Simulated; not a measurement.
# I, PBE: a self-consistent calculation at fixed positions

Program: an electronic-structure code (development build), plane waves with its own PAW datasets. The system is an isolated atom, molecule or cluster in a periodic box.

## Input

Lengths are in Å, energies in eV and positions fractional. Keys for the starting density, mixing and convergence are left out.

```yaml
crystal:
  lattice:
    - [6.993681, 0.0, 0.0]
    - [0.0, 5.676669, 0.0]
    - [0.0, 0.0, 8.669497]
  atoms:
    - { symbol: I, position: [0.630706, 0.818784, 0.853972] }
kpoints:
  mp_grid: { grid: [1, 1, 1], shift: [0.0, 0.0, 0.0] }
magnetization:
  spin_polarized: false
scf:
  occupations: { method: fermi_dirac }
  lower_state_search: "off"
hamiltonian:
  pseudopotentials: { kind: paw }
  xc: pbe
basis:
  ecutwfc: 420
```

## Result

- Free energy: -7511.5391 eV per cell, -7511.5391 eV per atom (its zero depends on the PAW datasets)
- Energy extrapolated to zero smearing: -7511.4048 eV per cell
- Valence electrons: 17
- k-points at the start of the run: 1
- Spin: not polarised

Electrons near each atom are the smooth valence density's integral over a sphere (radii in Å: I 1.40). The spheres may overlap, only waves up to 11 Å⁻¹ are summed, and the values aren't ionic charges.

| Atom | Electrons |
|---|---|
| I 1 | 14.90 |

Long-wave Fourier components of the smooth valence density, as its integral over the cell times exp(-iG·r), in electrons:

| h k l | d, Å | Re | Im |
|---|---|---|---|
| 0 0 1 | 8.669 | 9.57 | 12.5 |
| 1 0 0 | 6.994 | -10.3 | 11.1 |
| 0 1 0 | 5.677 | 6.03 | 13.1 |
| 1 0 1 | 5.443 | -14.1 | -1.36 |
| 1 0 -1 | 5.443 | 2.36 | 13.9 |
| 0 1 1 | 4.749 | -6.28 | 11.9 |
| 0 1 -1 | 4.749 | 13.1 | 2.95 |
| 1 1 0 | 4.407 | -12.4 | -4.06 |
| 1 -1 0 | 4.407 | 4.93 | 12.0 |
| 0 0 2 | 4.335 | -3.35 | 12.4 |
| 1 1 1 | 3.929 | -4.03 | -11.5 |
| 1 1 -1 | 3.929 | -10.1 | 6.90 |
| 1 -1 1 | 3.929 | -6.16 | 10.6 |
| 1 -1 -1 | 3.929 | 11.8 | 3.19 |

This state isn't known to be the ground state.
